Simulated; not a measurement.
# Tl2Mn2N6Li6, PBE: a self-consistent calculation at fixed positions

Program: an electronic-structure code (development build), plane waves with its own PAW datasets. The cell is a slab in vacuum. It was generated, and needn't be a real material.

## Input

Lengths are in Å, energies in eV and positions fractional. Keys for the starting density, mixing and convergence are left out.

```yaml
crystal:
  lattice:
    - [7.294761, 0.0, 0.0]
    - [2.252963, -5.349959, 0.0]
    - [0.0, 0.0, 17.49735]
  atoms:
    - { symbol: Tl, position: [0.961266, 0.567849, 0.047382] }
    - { symbol: Tl, position: [0.909843, 0.079159, 0.135498] }
    - { symbol: Mn, position: [0.044403, 0.451971, 0.23743] }
    - { symbol: Mn, position: [0.682089, 0.679528, 0.20798] }
    - { symbol: "N", position: [0.71052, 0.09578, 0.0167] }
    - { symbol: "N", position: [0.603466, 0.989492, 0.194205] }
    - { symbol: "N", position: [0.660229, 0.549773, 0.116974] }
    - { symbol: "N", position: [0.131732, 0.601701, 0.17175] }
    - { symbol: "N", position: [0.097344, 0.148437, 0.247908] }
    - { symbol: "N", position: [0.22239, 0.051989, 0.066367] }
    - { symbol: Li, position: [0.589274, 0.483452, 0.034114] }
    - { symbol: Li, position: [0.55827, 0.934721, 0.0944] }
    - { symbol: Li, position: [0.49137, 0.39726, 0.202579] }
    - { symbol: Li, position: [0.292626, 0.183883, 0.160191] }
    - { symbol: Li, position: [0.329959, 0.731734, 0.100388] }
    - { symbol: Li, position: [0.234748, 0.776372, 0.242827] }
kpoints:
  mp_grid: { grid: [3, 4, 1], shift: [0.0, 0.5, 0.0] }
magnetization:
  spin_polarized: false
scf:
  occupations: { method: fermi_dirac }
  lower_state_search: "off"
hamiltonian:
  pseudopotentials: { kind: paw }
  xc: pbe
basis:
  ecutwfc: 420
```

## Result

- Free energy: -34209.2761 eV per cell, -2138.0798 eV per atom (its zero depends on the PAW datasets)
- Energy extrapolated to zero smearing: -34209.0506 eV per cell
- Valence electrons: 104
- k-points at the start of the run: 6
- Spin: not polarised

Electrons near each atom are the smooth valence density's integral over a sphere (radii in Å: Tl 1.40, Mn 1.40, N 1.02, Li 1.40). The spheres may overlap, only waves up to 11 Å⁻¹ are summed, and the values aren't ionic charges.

| Atom | Electrons |
|---|---|
| Tl 1 | 11.18 |
| Tl 2 | 11.19 |
| Mn 3 | 15.82 |
| Mn 4 | 15.51 |
| N 5 | 4.35 |
| N 6 | 4.85 |
| N 7 | 4.86 |
| N 8 | 4.87 |
| N 9 | 4.84 |
| N 10 | 4.50 |
| Li 11 | 3.75 |
| Li 12 | 3.63 |
| Li 13 | 2.79 |
| Li 14 | 3.44 |
| Li 15 | 3.39 |
| Li 16 | 3.16 |

Long-wave Fourier components of the smooth valence density, as its integral over the cell times exp(-iG·r), in electrons:

| h k l | d, Å | Re | Im |
|---|---|---|---|
| 0 0 1 | 17.497 | 53.1 | -74.3 |
| 0 0 2 | 8.749 | -22.5 | -55.1 |
| 1 0 0 | 6.723 | 19.5 | 12.8 |
| 1 0 1 | 6.276 | 14.1 | -3.43 |
| 1 0 -1 | 6.276 | 1.45 | 24.6 |
| 0 0 3 | 5.832 | -24.6 | 3.23 |
| 0 1 0 | 5.350 | -11.6 | 5.67 |
| 1 0 2 | 5.331 | 4.51 | -2.78 |
| 1 0 -2 | 5.331 | -14.5 | 8.69 |
| 1 1 0 | 5.309 | -19.8 | -11.0 |
| 0 1 1 | 5.116 | 3.64 | 13.7 |
| 0 1 -1 | 5.116 | -6.68 | -7.73 |
| 1 1 1 | 5.080 | -15.8 | 14.8 |
| 1 1 -1 | 5.080 | 6.58 | -19.2 |

This state isn't known to be the ground state.
